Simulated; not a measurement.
# H9Cs3Zn3, a composed functional: a self-consistent calculation at fixed positions

Program: an electronic-structure code (development build), plane waves with its own PAW datasets. The cell is a known structure type with other elements put in, at an estimated volume. It was generated, and needn't be a real material.

## Input

Lengths are in Å, energies in eV and positions fractional. Keys for the starting density, mixing and convergence are left out.

```yaml
crystal:
  lattice:
    - [3.138093, 5.435335, 0.0]
    - [-3.138093, 5.435335, 0.0]
    - [-3.138093, 1.811775, 7.486349]
  atoms:
    - { symbol: H, position: [0.6976, 0.0188, 0.6788] }
    - { symbol: H, position: [0.2836, 0.0188, 0.6788] }
    - { symbol: H, position: [0.6976, 0.6048, 0.6788] }
    - { symbol: H, position: [0.7164, 0.9812, 0.3212] }
    - { symbol: H, position: [0.3024, 0.9812, 0.3212] }
    - { symbol: H, position: [0.3024, 0.3952, 0.3212] }
    - { symbol: H, position: [0.5, 0.5, 0.0] }
    - { symbol: H, position: [0.0, 0.5, 0.0] }
    - { symbol: H, position: [0.5, 0.0, 0.0] }
    - { symbol: Cs, position: [0.0, 0.0, 0.0] }
    - { symbol: Cs, position: [0.2111, 0.5778, 0.6333] }
    - { symbol: Cs, position: [0.7889, 0.4222, 0.3667] }
    - { symbol: Zn, position: [0.5, 0.0, 0.5] }
    - { symbol: Zn, position: [0.376, 0.248, 0.128] }
    - { symbol: Zn, position: [0.624, 0.752, 0.872] }
kpoints:
  mp_grid: { grid: [4, 4, 3], shift: [0.0, 0.0, 0.0] }
magnetization:
  spin_polarized: false
scf:
  occupations: { method: fermi_dirac }
  lower_state_search: "off"
hamiltonian:
  pseudopotentials: { kind: paw }
  xc: { exchange: pbe, correlation: lyp }
basis:
  ecutwfc: 420
```

## Result

- Free energy: -27098.6405 eV per cell, -1806.5760 eV per atom (its zero depends on the PAW datasets)
- Energy extrapolated to zero smearing: -27098.6268 eV per cell
- Valence electrons: 72
- k-points at the start of the run: 17
- Spin: not polarised

Electrons near each atom are the smooth valence density's integral over a sphere (radii in Å: H 0.66, Cs 1.40, Zn 1.40). The spheres may overlap, only waves up to 11 Å⁻¹ are summed, and the values aren't ionic charges.

| Atom | Electrons |
|---|---|
| H 1 | 0.62 |
| H 2 | 0.62 |
| H 3 | 0.62 |
| H 4 | 0.62 |
| H 5 | 0.62 |
| H 6 | 0.62 |
| H 7 | 0.60 |
| H 8 | 0.60 |
| H 9 | 0.60 |
| Cs 10 | 6.69 |
| Cs 11 | 6.69 |
| Cs 12 | 6.69 |
| Zn 13 | 11.07 |
| Zn 14 | 10.96 |
| Zn 15 | 10.96 |

Long-wave Fourier components of the smooth valence density, as its integral over the cell times exp(-iG·r), in electrons:

| h k l | d, Å | Re | Im |
|---|---|---|---|
| 0 0 1 | 7.486 | 2.19 | 0.00 |
| 0 1 1 | 5.283 | -18.9 | 0.00 |
| 1 0 0 | 5.283 | -18.9 | 0.00 |
| 1 1 0 | 5.283 | -18.9 | 0.00 |
| 0 1 0 | 4.892 | 7.49 | 0.00 |
| 1 0 -1 | 4.892 | 7.49 | 0.00 |
| 1 1 1 | 4.892 | 7.49 | 0.00 |
| 0 1 2 | 3.905 | -1.51 | 0.00 |
| 1 0 1 | 3.905 | -1.51 | 0.00 |
| 1 1 -1 | 3.905 | -1.51 | 0.00 |
| 0 0 2 | 3.743 | 11.3 | 0.00 |
| 0 1 -1 | 3.462 | 14.1 | 0.00 |
| 1 0 -2 | 3.462 | 14.1 | 0.00 |
| 1 1 2 | 3.462 | 14.1 | 0.00 |

This state isn't known to be the ground state.
